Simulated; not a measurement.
# TbIrO6Ba2, PBE: a self-consistent calculation at fixed positions

Program: an electronic-structure code (development build), plane waves with its own PAW datasets. The cell is strained, with displaced atoms. It was generated, and needn't be a real material.

## Input

Lengths are in Å, energies in eV and positions fractional. Keys for the starting density, mixing and convergence are left out.

```yaml
crystal:
  lattice:
    - [-0.015949, 4.283153, 4.315133]
    - [4.254931, 0.010068, 4.289116]
    - [4.260417, 4.262622, 0.004583]
  atoms:
    - { symbol: Tb, position: [0.504346, 0.504126, 0.484315] }
    - { symbol: Ir, position: [0.994636, 0.998301, 0.005363] }
    - { symbol: O, position: [0.749248, 0.242771, 0.24669] }
    - { symbol: O, position: [0.230537, 0.761072, 0.236594] }
    - { symbol: O, position: [0.245472, 0.777489, 0.75696] }
    - { symbol: O, position: [0.761618, 0.242448, 0.763251] }
    - { symbol: O, position: [0.232868, 0.22701, 0.765653] }
    - { symbol: O, position: [0.760468, 0.765058, 0.243116] }
    - { symbol: Ba, position: [0.242641, 0.22716, 0.257822] }
    - { symbol: Ba, position: [0.742044, 0.748452, 0.759089] }
kpoints:
  mp_grid: { grid: [4, 4, 4], shift: [0.5, 0.5, 0.0] }
magnetization:
  spin_polarized: false
scf:
  occupations: { method: fermi_dirac }
  lower_state_search: "off"
hamiltonian:
  pseudopotentials: { kind: paw }
  xc: pbe
basis:
  ecutwfc: 420
```

## Result

- Free energy: -37185.6702 eV per cell, -3718.5670 eV per atom (its zero depends on the PAW datasets)
- Energy extrapolated to zero smearing: -37185.2426 eV per cell
- Valence electrons: 92
- k-points at the start of the run: 32
- Spin: not polarised

Electrons near each atom are the smooth valence density's integral over a sphere (radii in Å: Tb 1.40, Ir 1.40, O 0.95, Ba 1.40). The spheres may overlap, only waves up to 11 Å⁻¹ are summed, and the values aren't ionic charges.

| Atom | Electrons |
|---|---|
| Tb 1 | 17.08 |
| Ir 2 | 16.29 |
| O 3 | 5.64 |
| O 4 | 5.65 |
| O 5 | 5.62 |
| O 6 | 5.62 |
| O 7 | 5.62 |
| O 8 | 5.64 |
| Ba 9 | 7.34 |
| Ba 10 | 7.33 |

Long-wave Fourier components of the smooth valence density, as the integral over the cell of the density times exp(-iG·r), in electrons:

| h k l | d, Å | Re | Im |
|---|---|---|---|
| 1 0 0 | 4.963 | 0.29 | 0.91 |
| 1 1 1 | 4.939 | 1.56 | -0.64 |
| 0 0 1 | 4.932 | 0.33 | -1.95 |
| 0 1 0 | 4.923 | 2.16 | 0.53 |
| 1 1 0 | 4.300 | 26.6 | -2.45 |
| 1 0 1 | 4.268 | 26.5 | 0.81 |
| 0 1 1 | 4.266 | 26.4 | 1.14 |
| 2 1 1 | 3.040 | 19.7 | 0.41 |
| 1 0 -1 | 3.036 | 19.4 | -0.57 |
| 1 2 1 | 3.021 | 19.7 | 2.18 |
| 1 -1 0 | 3.021 | 19.5 | -1.06 |
| 0 1 -1 | 3.018 | 19.3 | -0.96 |
| 1 1 2 | 3.013 | 19.4 | 2.00 |
| 2 1 0 | 2.598 | -4.16 | 1.34 |

This state isn't known to be the ground state. Spin polarisation was switched off, and a magnetic state may lie much lower.
